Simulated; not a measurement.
# O4Na10Cu2S2Cr, PBE +U: a self-consistent calculation at fixed positions

Program: an electronic-structure code (development build), plane waves with its own PAW datasets. The cell is a crystal's, with a point defect. It was generated, and needn't be a real material.

## Input

Lengths are in Å, energies in eV and positions fractional. Keys for the starting density, mixing and convergence are left out.

```yaml
crystal:
  lattice:
    - [8.859765, 0.100268, -0.068374]
    - [0.050134, 4.420399, -0.011527]
    - [-0.061551, -0.020753, 8.146918]
  atoms:
    - { symbol: O, position: [0.002371, 0.997379, 0.217023] }
    - { symbol: O, position: [0.494342, 0.003978, 0.218346] }
    - { symbol: O, position: [0.991602, 0.006987, 0.780311] }
    - { symbol: O, position: [0.502814, 0.00519, 0.780346] }
    - { symbol: Na, position: [0.24916, 0.997421, 0.252136] }
    - { symbol: Na, position: [0.746686, 0.006831, 0.256929] }
    - { symbol: Na, position: [0.003568, 0.495652, 0.263841] }
    - { symbol: Na, position: [0.505253, 0.511641, 0.256518] }
    - { symbol: Na, position: [0.252221, 0.013281, 0.735922] }
    - { symbol: Na, position: [0.741006, 0.004259, 0.73636] }
    - { symbol: Na, position: [0.005464, 0.495699, 0.73382] }
    - { symbol: Na, position: [0.500427, 0.499179, 0.730277] }
    - { symbol: Cu, position: [0.000279, 0.998299, 0.99452], spin: 1.0 }
    - { symbol: Cu, position: [0.496692, 0.002844, 0.005036], spin: 1.0 }
    - { symbol: Na, position: [0.998505, 0.993874, 0.499173] }
    - { symbol: Na, position: [0.497301, 0.001152, 0.498322] }
    - { symbol: S, position: [0.254498, 0.486365, 0.503291] }
    - { symbol: S, position: [0.752154, 0.495118, 0.506519] }
    - { symbol: Cr, position: [0.216788, 0.538323, 0.01475], spin: 3.0 }
kpoints:
  mp_grid: { grid: [2, 4, 3], shift: [0.5, 0.5, 0.5] }
magnetization:
  spin_polarized: true
scf:
  occupations: { method: fermi_dirac }
hamiltonian:
  pseudopotentials: { kind: paw }
  xc: pbe
  hubbard:
    sites:
      - { species: Cr, l: d, u_eff: 2.11 }
      - { species: Cu, l: d, u_eff: 2.58 }
    projectors: all-electron-ortho-atomic
basis:
  ecutwfc: 420
```

## Result

- Free energy: -35571.3494 eV per cell, -1872.1763 eV per atom (its zero depends on the PAW datasets)
- Energy extrapolated to zero smearing: -35571.3459 eV per cell
- Valence electrons: 178
- k-points at the start of the run: 12
- Spin: collinear
- Total spin moment of the cell: about 6.0 μB

Electrons near each atom are the smooth valence density's integral over a sphere (radii in Å: O 0.95, Na 1.40, Cu 1.40, S 1.32, Cr 1.40). The spheres may overlap, only waves up to 11 Å⁻¹ are summed, and the values aren't ionic charges. The spin moments are the program's own, from other spheres that don't overlap.

| Atom | Electrons | Spin moment, μB |
|---|---|---|
| O 1 | 5.68 | 0.05 |
| O 2 | 5.73 | 0.04 |
| O 3 | 5.71 | 0.05 |
| O 4 | 5.68 | 0.04 |
| Na 5 | 8.56 | 0.01 |
| Na 6 | 8.43 | 0.00 |
| Na 7 | 8.52 | 0.01 |
| Na 8 | 8.49 | 0.00 |
| Na 9 | 8.48 | 0.01 |
| Na 10 | 8.53 | 0.00 |
| Na 11 | 8.51 | 0.01 |
| Na 12 | 8.50 | 0.00 |
| Cu 13 | 19.41 | 0.08 |
| Cu 14 | 19.35 | 0.07 |
| Na 15 | 8.40 | 0.00 |
| Na 16 | 8.41 | 0.00 |
| S 17 | 5.28 | 0.02 |
| S 18 | 5.29 | 0.00 |
| Cr 19 | 12.92 | 4.40 |

Long-wave Fourier components of the smooth valence density, as its integral over the cell times exp(-iG·r), in electrons:

| h k l | d, Å | Re | Im |
|---|---|---|---|
| 1 0 0 | 8.857 | 1.90 | -13.6 |
| 0 0 1 | 8.146 | 21.1 | -1.01 |
| 1 0 -1 | 6.042 | 4.16 | -13.3 |
| 1 0 1 | 5.951 | 0.93 | -12.2 |
| 2 0 0 | 4.429 | 51.1 | -5.06 |
| 0 1 0 | 4.420 | 50.5 | 0.92 |
| 0 0 2 | 4.073 | -12.1 | -5.60 |
| 1 1 0 | 3.991 | -0.51 | 10.9 |
| 1 -1 0 | 3.919 | -5.10 | 9.58 |
| 2 0 -1 | 3.916 | 19.2 | -4.88 |
| 0 1 -1 | 3.893 | 17.9 | 2.05 |
| 0 1 1 | 3.877 | 21.4 | 3.37 |
| 2 0 1 | 3.866 | 17.9 | -3.54 |
| 1 0 -2 | 3.722 | 5.36 | -13.2 |

This state isn't known to be the ground state.
